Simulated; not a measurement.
# Au2La, PBE0: a self-consistent calculation at fixed positions

Program: an electronic-structure code (development build), plane waves with its own PAW datasets. The cell is a known structure type with other elements put in, at an estimated volume. It was generated, and needn't be a real material.

## Input

Lengths are in Å, energies in eV and positions fractional. Keys for the starting density, mixing and convergence are left out.

```yaml
crystal:
  lattice:
    - [4.976269, 0.0, 0.0]
    - [-2.488134, 4.309578, 0.0]
    - [0.0, 0.0, 3.254036]
  atoms:
    - { symbol: Au, position: [0.3333, 0.6667, 0.5] }
    - { symbol: Au, position: [0.6666, 0.3333, 0.5] }
    - { symbol: La, position: [0.0, 0.0, 0.0] }
kpoints:
  mp_grid: { grid: [3, 3, 3], shift: [0, 0, 0] }
magnetization:
  spin_polarized: false
scf:
  occupations: { method: methfessel_paxton, width: 0.2905 }
hamiltonian:
  pseudopotentials: { kind: paw }
  xc: pbe0
basis:
  ecutwfc: 420
```

## Result

The hybrid ran on the mesh above. Its free energy and density were then corrected to a 4×4×6 mesh, by adding the change that a PBE run showed between the two meshes.

- Free energy: -32554.4589 eV per cell, -10851.4863 eV per atom (its zero depends on the PAW datasets)
- Valence electrons: 49
- k-points at the start of the run: 8
- Spin: not polarised

Electrons near each atom are the smooth valence density's integral over a sphere (radii in Å: Au 1.40, La 1.40). The spheres may overlap, only waves up to 11 Å⁻¹ are summed, and the values aren't ionic charges.

| Atom | Electrons |
|---|---|
| Au 1 | 17.87 |
| Au 2 | 17.87 |
| La 3 | 8.17 |

Long-wave Fourier components of the smooth valence density, as the integral over the cell of the density times exp(-iG·r), in electrons:

| h k l | d, Å | Re | Im |
|---|---|---|---|
| 0 1 0 | 4.310 | -8.55 | 0.00 |
| 1 0 0 | 4.310 | -8.55 | 0.00 |
| 1 -1 0 | 4.310 | -8.55 | 0.00 |
| 0 0 1 | 3.254 | -20.7 | 0.00 |
| 0 1 1 | 2.597 | 13.1 | 0.00 |
| 0 1 -1 | 2.597 | 13.1 | 0.00 |
| 1 0 1 | 2.597 | 13.1 | 0.00 |
| 1 0 -1 | 2.597 | 13.1 | 0.00 |
| 1 -1 1 | 2.597 | 13.1 | 0.00 |
| 1 -1 -1 | 2.597 | 13.1 | 0.00 |
| 1 1 0 | 2.488 | 21.9 | 0.01 |
| 1 -2 0 | 2.488 | 21.9 | 0.01 |
| 2 -1 0 | 2.488 | 21.9 | 0.01 |
| 0 2 0 | 2.155 | -6.16 | 0.00 |

This state isn't known to be the ground state.
